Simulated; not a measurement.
# PrBi, a composed functional: a self-consistent calculation at fixed positions

Program: an electronic-structure code (development build), plane waves with its own PAW datasets. The cell is a known structure type with other elements put in, then strained and with its atoms displaced. It was generated, and needn't be a real material.

## Input

Lengths are in Å, energies in eV and positions fractional. Keys for the starting density, mixing and convergence are left out.

```yaml
crystal:
  lattice:
    - [-0.042546, 3.189447, 3.280686]
    - [3.278464, -0.053963, 3.292102]
    - [3.280932, 3.203332, -0.056431]
  atoms:
    - { symbol: Pr, position: [0.015662, 0.00871, 0.999437] }
    - { symbol: Bi, position: [0.523645, 0.509866, 0.478965] }
kpoints:
  mp_grid: { grid: [5, 5, 5], shift: [0.0, 0.5, 0.0] }
magnetization:
  spin_polarized: false
scf:
  occupations: { method: cold, width: 0.1465 }
  lower_state_search: "off"
hamiltonian:
  pseudopotentials: { kind: paw }
  xc: { exchange: slater, correlation: pbe }
basis:
  ecutwfc: 420
```

## Result

- Free energy: -18673.1702 eV per cell, -9336.5851 eV per atom (its zero depends on the PAW datasets)
- Energy extrapolated to zero smearing: -18673.1180 eV per cell
- Valence electrons: 28
- k-points at the start of the run: 63
- Spin: not polarised

Electrons near each atom are the smooth valence density's integral over a sphere (radii in Å: Pr 1.40, Bi 1.40). The spheres may overlap, only waves up to 11 Å⁻¹ are summed, and the values aren't ionic charges.

| Atom | Electrons |
|---|---|
| Pr 1 | 10.32 |
| Bi 2 | 12.97 |

Long-wave Fourier components of the smooth valence density, as its integral over the cell times exp(-iG·r), in electrons:

| h k l | d, Å | Re | Im |
|---|---|---|---|
| 0 0 1 | 3.813 | -2.44 | -1.28 |
| 0 1 0 | 3.811 | -2.51 | 0.21 |
| 1 0 0 | 3.792 | -2.45 | 0.74 |
| 1 1 1 | 3.727 | -2.56 | -0.32 |
| 1 1 0 | 3.314 | 14.7 | -2.78 |
| 0 1 1 | 3.300 | 14.9 | 0.29 |
| 1 0 1 | 3.223 | 14.5 | -0.71 |
| 1 0 -1 | 2.355 | 9.18 | -1.96 |
| 0 1 -1 | 2.335 | 9.15 | -1.30 |
| 1 2 1 | 2.322 | 9.07 | -1.51 |
| 1 -1 0 | 2.320 | 9.13 | -0.64 |
| 1 1 2 | 2.292 | 8.91 | -0.21 |
| 2 1 1 | 2.287 | 8.68 | -2.08 |
| 1 1 -1 | 2.009 | -1.60 | 1.08 |

This state isn't known to be the ground state.
